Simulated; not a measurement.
# SmAu, a composed functional: a self-consistent calculation at fixed positions

Program: an electronic-structure code (development build), plane waves with its own PAW datasets. The cell is a known structure type with other elements put in, at an estimated volume. It was generated, and needn't be a real material.

## Input

Lengths are in Å, energies in eV and positions fractional. Keys for the starting density, mixing and convergence are left out.

```yaml
crystal:
  lattice:
    - [0.0, 2.925768, 2.925768]
    - [2.925768, 0.0, 2.925768]
    - [2.925768, 2.925768, 0.0]
  atoms:
    - { symbol: Sm, position: [0.0, 0.0, 0.0] }
    - { symbol: Au, position: [0.5, 0.5, 0.5] }
kpoints:
  mp_grid: { grid: [3, 3, 3], shift: [0, 0, 0] }
magnetization:
  spin_polarized: false
scf:
  occupations: { method: fermi_dirac }
hamiltonian:
  pseudopotentials: { kind: paw }
  xc:
    exchange: pbe
    correlation: pbe
    exx: [{ coeff: 0.256, omega: 0.572 }, { coeff: 0.087 }]
basis:
  ecutwfc: 420
```

## Result

The hybrid ran on the mesh above. Its free energy and density were then corrected to a 5×5×5 mesh, by adding the change that a PBE run showed between the two meshes.

- Free energy: -21392.6193 eV per cell, -10696.3097 eV per atom (its zero depends on the PAW datasets)
- Valence electrons: 35
- Spin: not polarised

Electrons near each atom are the smooth valence density's integral over a sphere (radii in Å: Sm 1.40, Au 1.40). The spheres may overlap, only waves up to 11 Å⁻¹ are summed, and the values aren't ionic charges.

| Atom | Electrons |
|---|---|
| Sm 1 | 13.83 |
| Au 2 | 18.03 |

Long-wave Fourier components of the smooth valence density, as the integral over the cell of the density times exp(-iG·r), in electrons:

| h k l | d, Å | Re | Im |
|---|---|---|---|
| 0 1 0 | 3.378 | -3.23 | 0.00 |
| 1 0 0 | 3.378 | -3.21 | 0.00 |
| 1 1 1 | 3.378 | -3.23 | 0.00 |
| 0 0 1 | 3.378 | -3.23 | 0.00 |
| 0 1 1 | 2.926 | 20.0 | 0.00 |
| 1 0 1 | 2.926 | 20.0 | 0.00 |
| 1 1 0 | 2.926 | 20.0 | 0.00 |
| 1 2 1 | 2.069 | 12.9 | 0.00 |
| 2 1 1 | 2.069 | 12.9 | 0.00 |
| 0 1 -1 | 2.069 | 12.9 | 0.00 |
| 1 0 -1 | 2.069 | 12.9 | 0.00 |
| 1 1 2 | 2.069 | 12.9 | 0.00 |
| 1 -1 0 | 2.069 | 12.9 | 0.00 |
| 0 2 1 | 1.764 | -1.47 | 0.00 |

A later search on this cell and these settings reached a lower state, so the state above isn't the ground state. Spin polarisation was switched off, and a magnetic state may lie much lower.
